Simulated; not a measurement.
# Pt6Y2, a composed functional: a self-consistent calculation at fixed positions

Program: an electronic-structure code (development build), plane waves with its own PAW datasets. The cell is a slab in vacuum. It was generated, and needn't be a real material.

## Input

Lengths are in Å, energies in eV and positions fractional. Keys for the starting density, mixing and convergence are left out.

```yaml
crystal:
  lattice:
    - [4.148354, 0.0, 0.0]
    - [0.118156, 4.297927, 0.0]
    - [0.0, 0.0, 16.37315]
  atoms:
    - { symbol: Pt, position: [0.474387, 0.582128, 0.191481] }
    - { symbol: Pt, position: [0.46745, 0.582284, 0.419238] }
    - { symbol: Pt, position: [0.968193, 0.499705, 0.044661] }
    - { symbol: Pt, position: [0.957937, 0.593236, 0.309856] }
    - { symbol: Pt, position: [0.435293, 0.021487, 0.062168] }
    - { symbol: Pt, position: [0.482287, 0.08941, 0.293856] }
    - { symbol: "Y", position: [0.028703, 0.040429, 0.181662] }
    - { symbol: "Y", position: [0.97746, 0.077141, 0.440422] }
kpoints:
  mp_grid: { grid: [4, 4, 1], shift: [0.0, 0.5, 0.0] }
magnetization:
  spin_polarized: false
scf:
  occupations: { method: gaussian, width: 0.0171 }
  lower_state_search: "off"
hamiltonian:
  pseudopotentials: { kind: paw }
  xc: { exchange: { rpw86: 0.55, b88: 0.45 }, correlation: lyp }
basis:
  ecutwfc: 420
```

## Result

- Free energy: -83173.6591 eV per cell, -10396.7074 eV per atom (its zero depends on the PAW datasets)
- Energy extrapolated to zero smearing: -83173.6573 eV per cell
- Valence electrons: 130
- k-points at the start of the run: 8
- Spin: not polarised

Electrons near each atom are the smooth valence density's integral over a sphere (radii in Å: Pt 1.40, Y 1.40). The spheres may overlap, only waves up to 11 Å⁻¹ are summed, and the values aren't ionic charges.

| Atom | Electrons |
|---|---|
| Pt 1 | 17.02 |
| Pt 2 | 16.97 |
| Pt 3 | 16.67 |
| Pt 4 | 17.02 |
| Pt 5 | 16.82 |
| Pt 6 | 17.06 |
| Y 7 | 9.20 |
| Y 8 | 8.79 |

Long-wave Fourier components of the smooth valence density, as its integral over the cell times exp(-iG·r), in electrons:

| h k l | d, Å | Re | Im |
|---|---|---|---|
| 0 0 1 | 16.373 | 7.51 | -83.7 |
| 0 0 2 | 8.187 | -3.28 | 1.83 |
| 0 0 3 | 5.458 | 15.1 | -22.3 |
| 0 1 0 | 4.298 | -10.8 | 7.05 |
| 0 1 1 | 4.157 | 9.84 | 2.51 |
| 0 1 -1 | 4.157 | -2.26 | -10.1 |
| 1 0 0 | 4.147 | -12.6 | -6.01 |
| 0 0 4 | 4.093 | 7.70 | -11.7 |
| 1 0 1 | 4.020 | -0.06 | 8.78 |
| 1 0 -1 | 4.020 | 7.18 | -14.8 |
| 0 1 2 | 3.805 | -3.92 | -9.70 |
| 0 1 -2 | 3.805 | 1.78 | 3.65 |
| 1 0 2 | 3.699 | 2.66 | -0.36 |
| 1 0 -2 | 3.699 | 11.6 | -1.87 |

This state isn't known to be the ground state.
